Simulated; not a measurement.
# K2F6RhNa, a composed functional: a self-consistent calculation at fixed positions

Program: an electronic-structure code (development build), plane waves with its own PAW datasets. The cell is strained, with displaced atoms. It was generated, and needn't be a real material.

## Input

Lengths are in Å, energies in eV and positions fractional. Keys for the starting density, mixing and convergence are left out.

```yaml
crystal:
  lattice:
    - [0.022742, 4.138251, 4.230189]
    - [4.293895, -0.08795, 4.34088]
    - [4.18211, 4.137157, 0.023835]
  atoms:
    - { symbol: K, position: [0.249542, 0.243377, 0.250811] }
    - { symbol: K, position: [0.755367, 0.742181, 0.756388] }
    - { symbol: F, position: [0.749688, 0.243379, 0.235155] }
    - { symbol: F, position: [0.243517, 0.756048, 0.24279] }
    - { symbol: F, position: [0.237508, 0.768092, 0.75281] }
    - { symbol: F, position: [0.758751, 0.233042, 0.762404] }
    - { symbol: F, position: [0.241462, 0.236619, 0.762998] }
    - { symbol: F, position: [0.77345, 0.758065, 0.240741] }
    - { symbol: Rh, position: [0.994131, 0.993909, 0.006884] }
    - { symbol: Na, position: [0.486978, 0.504419, 0.513351] }
kpoints:
  mp_grid: { grid: [4, 4, 4], shift: [0.5, 0.0, 0.0] }
magnetization:
  spin_polarized: false
scf:
  occupations: { method: fermi_dirac }
  lower_state_search: "off"
hamiltonian:
  pseudopotentials: { kind: paw }
  xc: { exchange: r2scan, correlation: pbesol }
total_charge: 2
basis:
  ecutwfc: 500
```

## Result

- Free energy: -15887.1733 eV per cell, -1588.7173 eV per atom (its zero depends on the PAW datasets)
- Energy extrapolated to zero smearing: -15886.9953 eV per cell
- Valence electrons: 84
- k-points at the start of the run: 32
- Spin: not polarised

Electrons near each atom are the smooth valence density's integral over a sphere (radii in Å: K 1.40, F 0.96, Rh 1.40, Na 1.40). The spheres may overlap, only waves up to 11 Å⁻¹ are summed, and the values aren't ionic charges.

| Atom | Electrons |
|---|---|
| K 1 | 7.77 |
| K 2 | 7.77 |
| F 3 | 6.60 |
| F 4 | 6.61 |
| F 5 | 6.62 |
| F 6 | 6.62 |
| F 7 | 6.60 |
| F 8 | 6.63 |
| Rh 9 | 15.93 |
| Na 10 | 8.48 |

Long-wave Fourier components of the smooth valence density, as its integral over the cell times exp(-iG·r), in electrons:

| h k l | d, Å | Re | Im |
|---|---|---|---|
| 0 1 0 | 5.000 | 8.59 | 0.72 |
| 1 1 1 | 4.862 | 8.25 | 0.62 |
| 1 0 0 | 4.830 | 8.38 | -0.23 |
| 0 0 1 | 4.827 | 8.38 | 0.10 |
| 1 1 0 | 4.271 | 19.8 | 1.74 |
| 0 1 1 | 4.224 | 19.7 | -0.93 |
| 1 0 1 | 4.180 | 19.6 | 0.93 |
| 1 2 1 | 3.052 | 16.6 | 1.59 |
| 0 1 -1 | 3.018 | 16.4 | 0.25 |
| 1 -1 0 | 3.003 | 16.3 | -0.96 |
| 2 1 1 | 2.958 | 16.2 | 2.76 |
| 1 0 -1 | 2.958 | 16.1 | 2.44 |
| 1 1 2 | 2.941 | 16.0 | -2.39 |
| 1 2 0 | 2.610 | 2.47 | 0.93 |

This state isn't known to be the ground state.
